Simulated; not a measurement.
# Cd2Ru4Ni4, PBE with spin-orbit coupling: a self-consistent calculation at fixed positions

Program: an electronic-structure code (development build), plane waves with its own PAW datasets. The cell is a known structure type with other elements put in, at an estimated volume. It was generated, and needn't be a real material.

## Input

Lengths are in Å, energies in eV and positions fractional. Keys for the starting density, mixing and convergence are left out.

```yaml
crystal:
  lattice:
    - [6.55707, 0.0, 0.0]
    - [0.0, 6.55707, 0.0]
    - [0.0, 0.0, 3.303772]
  atoms:
    - { symbol: Cd, position: [0.0, 0.0, 0.0] }
    - { symbol: Cd, position: [0.5, 0.5, 0.0] }
    - { symbol: Ru, position: [0.17621, 0.67621, 0.5] }
    - { symbol: Ru, position: [0.32379, 0.17621, 0.5] }
    - { symbol: Ru, position: [0.82379, 0.32379, 0.5] }
    - { symbol: Ru, position: [0.67621, 0.82379, 0.5] }
    - { symbol: Ni, position: [0.3815, 0.8815, 0.0] }
    - { symbol: Ni, position: [0.1185, 0.3815, 0.0] }
    - { symbol: Ni, position: [0.6185, 0.1185, 0.0] }
    - { symbol: Ni, position: [0.8815, 0.6185, 0.0] }
kpoints:
  mp_grid: { grid: [3, 3, 5], shift: [0.5, 0.5, 0.0] }
magnetization:
  noncollinear: true
  spin_orbit: true
scf:
  occupations: { method: methfessel_paxton, width: 0.2092 }
hamiltonian:
  pseudopotentials: { kind: paw_fr }
  xc: pbe
basis:
  ecutwfc: 420
```

## Result

- Free energy: -63390.6922 eV per cell, -6339.0692 eV per atom (its zero depends on the PAW datasets)
- Energy extrapolated to zero smearing: -63390.6918 eV per cell
- Valence electrons: 176
- k-points at the start of the run: 9
- Spin: spinor wavefunctions, with every site's spin moment under 0.01 μB

Electrons near each atom are the smooth valence density's integral over a sphere (radii in Å: Cd 1.40, Ru 1.40, Ni 1.38). The spheres may overlap, only waves up to 11 Å⁻¹ are summed, and the values aren't ionic charges.

| Atom | Electrons |
|---|---|
| Cd 1 | 19.04 |
| Cd 2 | 19.04 |
| Ru 3 | 15.07 |
| Ru 4 | 15.07 |
| Ru 5 | 15.07 |
| Ru 6 | 15.07 |
| Ni 7 | 18.06 |
| Ni 8 | 18.06 |
| Ni 9 | 18.06 |
| Ni 10 | 18.06 |

Long-wave Fourier components of the smooth valence density, as its integral over the cell times exp(-iG·r), in electrons:

| h k l | d, Å | Re | Im |
|---|---|---|---|
| 1 1 0 | 4.636 | -11.2 | 0.00 |
| 1 -1 0 | 4.636 | -11.2 | 0.00 |
| 0 0 1 | 3.304 | 43.6 | 0.00 |
| 0 2 0 | 3.279 | 8.17 | 0.00 |
| 2 0 0 | 3.279 | 8.17 | 0.00 |
| 1 2 0 | 2.932 | 9.32 | 0.00 |
| 1 -2 0 | 2.932 | -9.32 | 0.00 |
| 2 1 0 | 2.932 | -9.32 | 0.00 |
| 2 -1 0 | 2.932 | 9.32 | 0.00 |
| 1 1 1 | 2.691 | 3.99 | 0.00 |
| 1 1 -1 | 2.691 | 3.99 | 0.00 |
| 1 -1 1 | 2.691 | 3.99 | 0.00 |
| 1 -1 -1 | 2.691 | 3.99 | 0.00 |
| 0 2 1 | 2.327 | 42.9 | 0.00 |

A later search on this cell and these settings reached a state 12 meV per atom lower, so the state above isn't the ground state.
